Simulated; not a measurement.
# MgI2TlS2Cr, r2SCAN: a self-consistent calculation at fixed positions

Program: an electronic-structure code (development build), plane waves with its own PAW datasets. The cell is a stack of two films. It was generated, and needn't be a real material.

## Input

Lengths are in Å, energies in eV and positions fractional. Keys for the starting density, mixing and convergence are left out.

```yaml
crystal:
  lattice:
    - [7.369206, -0.111063, -0.082809]
    - [0.362366, 3.869032, -0.017832]
    - [-0.08509, -0.025619, 7.906319]
  atoms:
    - { symbol: Mg, position: [0.033941, 0.044911, 0.411796] }
    - { symbol: I, position: [0.824967, 0.551896, 0.247408] }
    - { symbol: I, position: [0.277949, 0.047335, 0.067116] }
    - { symbol: Tl, position: [0.288387, 0.355514, 0.806172] }
    - { symbol: S, position: [0.925629, 0.997291, 0.690905] }
    - { symbol: Cr, position: [0.804299, 0.565537, 0.884815] }
    - { symbol: S, position: [0.612163, 0.738517, 0.624181] }
kpoints:
  mp_grid: { grid: [3, 5, 3], shift: [0.0, 0.0, 0.5] }
magnetization:
  spin_polarized: true
scf:
  occupations: { method: fermi_dirac }
hamiltonian:
  pseudopotentials: { kind: paw }
  xc: r2scan
basis:
  ecutwfc: 500
```

## Result

- Free energy: -33635.5204 eV per cell, -4805.0743 eV per atom (its zero depends on the PAW datasets)
- Energy extrapolated to zero smearing: -33635.4833 eV per cell
- Valence electrons: 83
- k-points at the start of the run: 23
- Spin: collinear
- Total spin moment of the cell: about 4.7 μB

Electrons near each atom are the smooth valence density's integral over a sphere (radii in Å: Mg 1.40, I 1.40, Tl 1.40, S 1.32, Cr 1.40). The spheres may overlap, only waves up to 11 Å⁻¹ are summed, and the values aren't ionic charges. The spin moments are the program's own, from other spheres that don't overlap.

| Atom | Electrons | Spin moment, μB |
|---|---|---|
| Mg 1 | 8.82 | 0.01 |
| I 2 | 15.17 | -0.02 |
| I 3 | 15.30 | 0.01 |
| Tl 4 | 11.40 | 0.01 |
| S 5 | 5.26 | 0.00 |
| Cr 6 | 12.84 | 3.73 |
| S 7 | 5.05 | 0.07 |

Long-wave Fourier components of the smooth valence density, as its integral over the cell times exp(-iG·r), in electrons:

| h k l | d, Å | Re | Im |
|---|---|---|---|
| 0 0 1 | 7.905 | 14.6 | 1.62 |
| 1 0 0 | 7.346 | 15.3 | 3.51 |
| 1 0 -1 | 5.439 | -9.78 | -1.04 |
| 1 0 1 | 5.325 | -2.13 | -17.1 |
| 0 0 2 | 3.952 | -8.94 | 7.18 |
| 0 1 0 | 3.874 | -4.21 | -0.62 |
| 2 0 0 | 3.673 | -23.7 | 20.4 |
| 1 1 0 | 3.543 | -17.9 | -24.1 |
| 1 0 -2 | 3.512 | 4.68 | -22.7 |
| 0 1 -1 | 3.489 | -7.98 | 2.84 |
| 0 1 1 | 3.469 | -4.01 | -7.90 |
| 1 0 2 | 3.450 | -11.8 | -1.79 |
| 2 0 -1 | 3.358 | -25.9 | 15.7 |
| 1 -1 0 | 3.321 | 19.5 | -24.6 |

This state isn't known to be the ground state.
